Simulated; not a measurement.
# La3In, r2SCAN: a self-consistent calculation at fixed positions

Program: an electronic-structure code (development build), plane waves with its own PAW datasets. The cell is strained, with displaced atoms. It was generated, and needn't be a real material.

## Input

Lengths are in Å, energies in eV and positions fractional. Keys for the starting density, mixing and convergence are left out.

```yaml
crystal:
  lattice:
    - [5.230088, 0.036493, -0.123149]
    - [0.036493, 5.077284, 0.008296]
    - [-0.123149, 0.008296, 5.166428]
  atoms:
    - { symbol: La, position: [0.985754, 0.50917, 0.493049] }
    - { symbol: La, position: [0.49313, 0.012988, 0.486577] }
    - { symbol: La, position: [0.510951, 0.491797, 0.001114] }
    - { symbol: In, position: [0.974462, 0.987937, 0.993085] }
kpoints:
  mp_grid: { grid: [4, 4, 4], shift: [0.5, 0.0, 0.0] }
magnetization:
  spin_polarized: false
scf:
  occupations: { method: fermi_dirac }
  lower_state_search: "off"
hamiltonian:
  pseudopotentials: { kind: paw }
  xc: r2scan
basis:
  ecutwfc: 500
```

## Result

- Free energy: -24407.3657 eV per cell, -6101.8414 eV per atom (its zero depends on the PAW datasets)
- Energy extrapolated to zero smearing: -24407.2802 eV per cell
- Valence electrons: 46
- k-points at the start of the run: 32
- Spin: not polarised

Electrons near each atom are the smooth valence density's integral over a sphere (radii in Å: La 1.40, In 1.40). The spheres may overlap, only waves up to 11 Å⁻¹ are summed, and the values aren't ionic charges.

| Atom | Electrons |
|---|---|
| La 1 | 8.24 |
| La 2 | 8.25 |
| La 3 | 8.25 |
| In 4 | 11.46 |

Long-wave Fourier components of the smooth valence density, as its integral over the cell times exp(-iG·r), in electrons:

| h k l | d, Å | Re | Im |
|---|---|---|---|
| 1 0 0 | 5.225 | 3.02 | 2.61 |
| 0 0 1 | 5.162 | 3.21 | -0.55 |
| 0 1 0 | 5.077 | 3.16 | 0.25 |
| 1 0 -1 | 3.763 | 3.57 | 0.91 |
| 1 1 0 | 3.667 | 3.40 | 2.03 |
| 0 1 1 | 3.626 | 3.60 | 0.75 |
| 1 -1 0 | 3.615 | 3.68 | -1.28 |
| 0 1 -1 | 3.613 | 3.71 | 0.31 |
| 1 0 1 | 3.588 | 3.52 | 2.13 |
| 1 1 -1 | 3.034 | 19.4 | 0.89 |
| 1 -1 -1 | 3.012 | 19.3 | 0.43 |
| 1 1 1 | 2.947 | 18.5 | 2.40 |
| 1 -1 1 | 2.913 | 18.2 | 1.94 |
| 2 0 0 | 2.613 | 15.2 | 2.43 |

This state isn't known to be the ground state.
